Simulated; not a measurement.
# F6MnKRbNa, r2SCAN: a self-consistent calculation at fixed positions

Program: an electronic-structure code (development build), plane waves with its own PAW datasets. The cell is a crystal's, with a point defect. It was generated, and needn't be a real material.

## Input

Lengths are in Å, energies in eV and positions fractional. Keys for the starting density, mixing and convergence are left out.

```yaml
crystal:
  lattice:
    - [-0.013871, 5.847837, -0.019208]
    - [5.811066, -0.013871, 0.052114]
    - [2.860448, 2.931044, -4.370204]
  atoms:
    - { symbol: F, position: [0.243976, 0.230742, 0.53071] }
    - { symbol: F, position: [0.75544, 0.76115, 0.470439] }
    - { symbol: Mn, position: [0.997123, 0.010026, 0.998204] }
    - { symbol: K, position: [0.752079, 0.223224, 0.486417] }
    - { symbol: Rb, position: [0.251989, 0.772088, 0.494147] }
    - { symbol: F, position: [0.215633, 0.243246, 0.985869] }
    - { symbol: F, position: [0.236046, 0.796074, 0.975054] }
    - { symbol: F, position: [0.761233, 0.740124, 0.007853] }
    - { symbol: F, position: [0.758391, 0.217089, 0.999242] }
    - { symbol: Na, position: [0.506645, 0.490742, 0.979278] }
kpoints:
  mp_grid: { grid: [4, 4, 4], shift: [0.5, 0.0, 0.5] }
magnetization:
  spin_polarized: false
scf:
  occupations: { method: fermi_dirac }
  lower_state_search: "off"
hamiltonian:
  pseudopotentials: { kind: paw }
  xc: r2scan
basis:
  ecutwfc: 500
```

## Result

- Free energy: -15081.6148 eV per cell, -1508.1615 eV per atom (its zero depends on the PAW datasets)
- Energy extrapolated to zero smearing: -15081.4353 eV per cell
- Valence electrons: 84
- k-points at the start of the run: 32
- Spin: not polarised

Electrons near each atom are the smooth valence density's integral over a sphere (radii in Å: F 0.96, Mn 1.40, K 1.40, Rb 1.40, Na 1.40). The spheres may overlap, only waves up to 11 Å⁻¹ are summed, and the values aren't ionic charges.

| Atom | Electrons |
|---|---|
| F 1 | 6.71 |
| F 2 | 6.71 |
| Mn 3 | 15.30 |
| K 4 | 7.81 |
| Rb 5 | 7.47 |
| F 6 | 6.77 |
| F 7 | 6.74 |
| F 8 | 6.72 |
| F 9 | 6.76 |
| Na 10 | 8.48 |

Long-wave Fourier components of the smooth valence density, as its integral over the cell times exp(-iG·r), in electrons:

| h k l | d, Å | Re | Im |
|---|---|---|---|
| 0 1 0 | 4.884 | 11.1 | -1.68 |
| 1 0 1 | 4.880 | 11.8 | -0.26 |
| 1 0 0 | 4.851 | 8.00 | 1.20 |
| 0 1 1 | 4.805 | 6.70 | -1.56 |
| 0 0 1 | 4.386 | 19.8 | 1.65 |
| 1 -1 0 | 4.131 | 20.3 | -0.12 |
| 1 1 1 | 4.112 | 20.1 | -0.96 |
| 1 -1 1 | 3.033 | 16.0 | 0.65 |
| 1 1 0 | 3.012 | 15.0 | -2.15 |
| 1 1 2 | 2.988 | 15.2 | 2.44 |
| 1 -1 -1 | 2.982 | 14.9 | -1.31 |
| 2 0 1 | 2.924 | 15.8 | -1.79 |
| 0 2 1 | 2.905 | 14.9 | 0.69 |
| 0 1 -1 | 2.631 | 1.66 | 0.26 |

This state isn't known to be the ground state.
